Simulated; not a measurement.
# Cs2Y2Co2Te6, r2SCAN: a self-consistent calculation at fixed positions

Program: an electronic-structure code (development build), plane waves with its own PAW datasets. The cell is a known structure type with other elements put in, at an estimated volume. It was generated, and needn't be a real material.

## Input

Lengths are in Å, energies in eV and positions fractional. Keys for the starting density, mixing and convergence are left out.

```yaml
crystal:
  lattice:
    - [4.36335, 0.0, 0.0]
    - [2.181675, -8.311842, 0.0]
    - [0.0, 0.0, -11.54919]
  atoms:
    - { symbol: Cs, position: [0.74432, 0.51136, 0.75] }
    - { symbol: Cs, position: [0.25568, 0.48864, 0.25] }
    - { symbol: "Y", position: [0.0, 0.0, 0.0] }
    - { symbol: "Y", position: [0.0, 0.0, 0.5] }
    - { symbol: Co, position: [0.46003, 0.07994, 0.75] }
    - { symbol: Co, position: [0.53997, 0.92006, 0.25] }
    - { symbol: Te, position: [0.37728, 0.24544, 0.94361] }
    - { symbol: Te, position: [0.62272, 0.75456, 0.44361] }
    - { symbol: Te, position: [0.62272, 0.75456, 0.05639] }
    - { symbol: Te, position: [0.37728, 0.24544, 0.55639] }
    - { symbol: Te, position: [0.0588, 0.8824, 0.75] }
    - { symbol: Te, position: [0.9412, 0.1176, 0.25] }
kpoints:
  mp_grid: { grid: [4, 2, 2], shift: [0.5, 0.0, 0.0] }
magnetization:
  spin_polarized: false
scf:
  occupations: { method: fermi_dirac, width: 0.0141 }
  lower_state_search: "off"
hamiltonian:
  pseudopotentials: { kind: paw }
  xc: r2scan
basis:
  ecutwfc: 500
```

## Result

- Free energy: -71333.8734 eV per cell, -5944.4894 eV per atom (its zero depends on the PAW datasets)
- Energy extrapolated to zero smearing: -71333.8672 eV per cell
- Valence electrons: 170
- k-points at the start of the run: 8
- Spin: not polarised

Electrons near each atom are the smooth valence density's integral over a sphere (radii in Å: Cs 1.40, Y 1.40, Co 1.39, Te 1.40). The spheres may overlap, only waves up to 11 Å⁻¹ are summed, and the values aren't ionic charges.

| Atom | Electrons |
|---|---|
| Cs 1 | 6.69 |
| Cs 2 | 6.69 |
| Y 3 | 8.80 |
| Y 4 | 8.80 |
| Co 5 | 16.30 |
| Co 6 | 16.30 |
| Te 7 | 14.20 |
| Te 8 | 14.20 |
| Te 9 | 14.20 |
| Te 10 | 14.20 |
| Te 11 | 14.18 |
| Te 12 | 14.18 |

Long-wave Fourier components of the smooth valence density, as its integral over the cell times exp(-iG·r), in electrons:

| h k l | d, Å | Re | Im |
|---|---|---|---|
| 0 1 0 | 8.312 | 56.3 | 0.00 |
| 0 1 1 | 6.746 | 15.0 | 0.00 |
| 0 1 -1 | 6.746 | -15.0 | 0.00 |
| 0 0 2 | 5.775 | -12.4 | 0.00 |
| 0 1 2 | 4.742 | -17.3 | 0.00 |
| 0 1 -2 | 4.742 | -17.3 | 0.00 |
| 1 0 0 | 4.220 | -26.1 | 0.00 |
| 1 1 0 | 4.220 | -26.1 | 0.00 |
| 0 2 0 | 4.156 | -6.39 | 0.00 |
| 1 0 1 | 3.964 | 17.3 | 0.00 |
| 1 0 -1 | 3.964 | -17.3 | 0.00 |
| 1 1 1 | 3.964 | -17.3 | 0.00 |
| 1 1 -1 | 3.964 | 17.3 | 0.00 |
| 0 2 1 | 3.910 | 3.04 | 0.00 |

This state isn't known to be the ground state.
